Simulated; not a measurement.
# Mn2Sn2O6, PBE +U: a self-consistent calculation at fixed positions

Program: an electronic-structure code (development build), plane waves with its own PAW datasets. The cell matches entry 1004021 of the Crystallography Open Database, at 1.033 times its volume per atom.

## Input

Lengths are in Å, energies in eV and positions fractional. Keys for the starting density, mixing and convergence are left out.

```yaml
crystal:
  lattice:
    - [5.8027445, 0.0, 0.0]
    - [3.27418342, 4.79078226, 0.0]
    - [3.27418342, 1.72810584, 4.46824469]
  atoms:
    - { symbol: Mn, position: [0.3617, 0.3617, 0.3617], spin: 4.5 }
    - { symbol: Mn, position: [0.6383, 0.6383, 0.6383], spin: -4.5 }
    - { symbol: Sn, position: [0.1512, 0.1512, 0.1512], spin: 0.0 }
    - { symbol: Sn, position: [0.8488, 0.8488, 0.8488], spin: 0.0 }
    - { symbol: O, position: [0.557, 0.96, 0.227], spin: 0.0 }
    - { symbol: O, position: [0.227, 0.557, 0.96], spin: 0.0 }
    - { symbol: O, position: [0.96, 0.227, 0.557], spin: 0.0 }
    - { symbol: O, position: [0.443, 0.04, 0.773], spin: 0.0 }
    - { symbol: O, position: [0.773, 0.443, 0.04], spin: 0.0 }
    - { symbol: O, position: [0.04, 0.773, 0.443], spin: 0.0 }
kpoints:
  mp_grid: { grid: [4, 4, 4], shift: [0.0, 0.0, 0.0] }
magnetization:
  spin_polarized: true
scf:
  occupations: { method: fermi_dirac }
hamiltonian:
  pseudopotentials: { kind: paw }
  xc: pbe
  hubbard:
    projectors: all-electron-ortho-atomic
    sites: [{ species: Mn, l: d, u: 2.89, j: 0.92 }]
basis:
  ecutwfc: 420
```

## Result

- Free energy: -23250.0483 eV per cell, -2325.0048 eV per atom (its zero depends on the PAW datasets)
- Energy extrapolated to zero smearing: -23250.0468 eV per cell
- Valence electrons: 94
- k-points at the start of the run: 14
- Spin: collinear
- Total spin moment of the cell: about 0.0 μB

Electrons near each atom are the smooth valence density's integral over a sphere (radii in Å: Mn 1.40, Sn 1.40, O 0.95). The spheres may overlap, only waves up to 11 Å⁻¹ are summed, and the values aren't ionic charges. The spin moments are the program's own, from other spheres that don't overlap.

| Atom | Electrons | Spin moment, μB |
|---|---|---|
| Mn 1 | 14.01 | 4.17 |
| Mn 2 | 14.01 | -4.17 |
| Sn 3 | 12.61 | 0.00 |
| Sn 4 | 12.61 | 0.00 |
| O 5 | 5.70 | -0.01 |
| O 6 | 5.70 | -0.01 |
| O 7 | 5.70 | -0.01 |
| O 8 | 5.70 | 0.01 |
| O 9 | 5.70 | 0.01 |
| O 10 | 5.70 | 0.01 |

Long-wave Fourier components of the smooth valence density, as its integral over the cell times exp(-iG·r), in electrons:

| h k l | d, Å | Re | Im |
|---|---|---|---|
| 1 1 1 | 4.888 | -0.25 | 0.00 |
| 0 0 1 | 4.468 | -1.89 | 0.00 |
| 0 1 0 | 4.468 | -1.89 | 0.00 |
| 1 0 0 | 4.468 | -1.89 | 0.00 |
| 0 1 1 | 3.952 | -14.3 | 0.00 |
| 1 0 1 | 3.952 | -14.3 | 0.00 |
| 1 1 0 | 3.952 | -14.3 | 0.00 |
| 2 1 1 | 2.889 | -28.0 | 0.00 |
| 1 1 2 | 2.889 | -28.0 | 0.00 |
| 1 2 1 | 2.889 | -28.0 | 0.00 |
| 1 0 -1 | 2.709 | 22.3 | 0.00 |
| 1 -1 0 | 2.709 | 22.3 | 0.00 |
| 0 1 -1 | 2.709 | 22.3 | 0.00 |
| 1 2 2 | 2.487 | 5.97 | 0.00 |

This state isn't known to be the ground state.
